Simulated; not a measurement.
# Ba2Ag3Br2O4, PBE: a self-consistent calculation at fixed positions

Program: an electronic-structure code (development build), plane waves with its own PAW datasets. The cell is a known structure type with other elements put in, then strained and with its atoms displaced. It was generated, and needn't be a real material.

## Input

Lengths are in Å, energies in eV and positions fractional. Keys for the starting density, mixing and convergence are left out.

```yaml
crystal:
  lattice:
    - [0.009816, 5.741, -0.031218]
    - [5.727929, 0.009816, 0.033924]
    - [2.824297, 2.916428, -7.339852]
  atoms:
    - { symbol: Ba, position: [0.36514, 0.355179, 0.265924] }
    - { symbol: Ba, position: [0.631906, 0.630606, 0.731608] }
    - { symbol: Ag, position: [0.507647, 0.997801, 0.992567] }
    - { symbol: Ag, position: [0.010489, 0.499762, 0.993539] }
    - { symbol: Ag, position: [0.002279, 0.998303, 0.008076] }
    - { symbol: Br, position: [0.742838, 0.251964, 0.505224] }
    - { symbol: Br, position: [0.265366, 0.746484, 0.500866] }
    - { symbol: O, position: [0.253454, 0.240755, 0.005307] }
    - { symbol: O, position: [0.250882, 0.752811, 0.991265] }
    - { symbol: O, position: [0.74824, 0.750266, 0.991565] }
    - { symbol: O, position: [0.750269, 0.245121, 0.00235] }
kpoints:
  mp_grid: { grid: [4, 4, 3], shift: [0.0, 0.0, 0.5] }
magnetization:
  spin_polarized: false
scf:
  occupations: { method: gaussian, width: 0.0255 }
  lower_state_search: "off"
hamiltonian:
  pseudopotentials: { kind: paw }
  xc: pbe
basis:
  ecutwfc: 420
```

## Result

- Free energy: -42508.3753 eV per cell, -3864.3978 eV per atom (its zero depends on the PAW datasets)
- Energy extrapolated to zero smearing: -42508.3739 eV per cell
- Valence electrons: 115
- k-points at the start of the run: 26
- Spin: not polarised

Electrons near each atom are the smooth valence density's integral over a sphere (radii in Å: Ba 1.40, Ag 1.40, Br 1.40, O 0.95). The spheres may overlap, only waves up to 11 Å⁻¹ are summed, and the values aren't ionic charges.

| Atom | Electrons |
|---|---|
| Ba 1 | 7.35 |
| Ba 2 | 7.36 |
| Ag 3 | 18.62 |
| Ag 4 | 18.54 |
| Ag 5 | 18.52 |
| Br 6 | 6.11 |
| Br 7 | 6.11 |
| O 8 | 5.70 |
| O 9 | 5.70 |
| O 10 | 5.66 |
| O 11 | 5.68 |

Long-wave Fourier components of the smooth valence density, as its integral over the cell times exp(-iG·r), in electrons:

| h k l | d, Å | Re | Im |
|---|---|---|---|
| 0 0 1 | 7.340 | 61.7 | 1.22 |
| 1 0 1 | 5.367 | 7.65 | -1.62 |
| 0 1 0 | 5.358 | 8.02 | 0.01 |
| 1 0 0 | 5.327 | 6.36 | -0.57 |
| 0 1 1 | 5.314 | 7.14 | -0.84 |
| 1 1 1 | 4.062 | -13.3 | 0.28 |
| 1 -1 0 | 4.048 | -13.2 | 1.21 |
| 1 0 2 | 3.745 | 21.3 | -1.85 |
| 0 1 -1 | 3.743 | 23.5 | 1.26 |
| 1 0 -1 | 3.704 | 22.4 | 0.37 |
| 0 1 2 | 3.699 | 20.2 | -0.53 |
| 0 0 2 | 3.670 | 60.9 | 1.18 |
| 1 -1 1 | 3.569 | -7.69 | -1.15 |
| 1 1 0 | 3.555 | -7.57 | 0.90 |

This state isn't known to be the ground state.
